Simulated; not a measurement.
# Li2Cu2O4, r2SCAN +U: a self-consistent calculation at fixed positions

Program: an electronic-structure code (development build), plane waves with its own PAW datasets. The cell is a known structure type with other elements put in, at an estimated volume. It was generated, and needn't be a real material.

## Input

Lengths are in Å, energies in eV and positions fractional. Keys for the starting density, mixing and convergence are left out.

```yaml
crystal:
  lattice:
    - [2.78116629, 0.0, 0.0]
    - [0.0, 4.50973207, 0.0]
    - [0.0, 0.0, 5.69613761]
  atoms:
    - { symbol: Li, position: [0.25, 0.25, 0.125] }
    - { symbol: Li, position: [0.75, 0.75, 0.875] }
    - { symbol: Cu, position: [0.25, 0.25, 0.643] }
    - { symbol: Cu, position: [0.75, 0.75, 0.357] }
    - { symbol: O, position: [0.25, 0.75, 0.136] }
    - { symbol: O, position: [0.75, 0.25, 0.864] }
    - { symbol: O, position: [0.25, 0.75, 0.6] }
    - { symbol: O, position: [0.75, 0.25, 0.4] }
kpoints:
  mp_grid: { grid: [6, 4, 3], shift: [0.5, 0.0, 0.0] }
magnetization:
  spin_polarized: true
scf:
  occupations: { method: cold, width: 0.1018 }
hamiltonian:
  pseudopotentials: { kind: paw }
  xc: r2scan
  hubbard:
    projectors: all-electron-ortho-atomic
    sites: [{ species: Cu, l: d, u_eff: 4.87 }]
basis:
  ecutwfc: 500
```

## Result

- Free energy: -15943.5543 eV per cell, -1992.9443 eV per atom (its zero depends on the PAW datasets)
- Energy extrapolated to zero smearing: -15943.5563 eV per cell
- Valence electrons: 68
- k-points at the start of the run: 18
- Spin: collinear
- Total spin moment of the cell: about 2.2 μB

Electrons near each atom are the smooth valence density's integral over a sphere (radii in Å: Li 1.40, Cu 1.40, O 0.95). The spheres may overlap, only waves up to 11 Å⁻¹ are summed, and the values aren't ionic charges. The spin moments are the program's own, from other spheres that don't overlap.

| Atom | Electrons | Spin moment, μB |
|---|---|---|
| Li 1 | 3.35 | 0.01 |
| Li 2 | 3.35 | 0.01 |
| Cu 3 | 19.41 | 0.65 |
| Cu 4 | 19.41 | 0.65 |
| O 5 | 5.68 | 0.06 |
| O 6 | 5.68 | 0.06 |
| O 7 | 5.62 | 0.37 |
| O 8 | 5.62 | 0.37 |

Long-wave Fourier components of the smooth valence density, as its integral over the cell times exp(-iG·r), in electrons:

| h k l | d, Å | Re | Im |
|---|---|---|---|
| 0 0 1 | 5.696 | -19.7 | 0.00 |
| 0 1 1 | 3.536 | 22.8 | 0.00 |
| 0 1 -1 | 3.536 | -22.8 | 0.00 |
| 0 0 2 | 2.848 | -4.86 | 0.00 |
| 1 0 1 | 2.499 | 16.9 | 0.00 |
| 1 0 -1 | 2.499 | -16.9 | 0.00 |
| 0 1 2 | 2.408 | -13.9 | 0.00 |
| 0 1 -2 | 2.408 | 13.9 | 0.00 |
| 1 1 0 | 2.367 | -14.0 | 0.00 |
| 1 -1 0 | 2.367 | 14.0 | 0.00 |
| 0 2 0 | 2.255 | -41.7 | 0.00 |
| 1 1 1 | 2.186 | 11.9 | 0.00 |
| 1 1 -1 | 2.186 | 11.9 | 0.00 |
| 1 -1 1 | 2.186 | -11.9 | 0.00 |

This state isn't known to be the ground state.
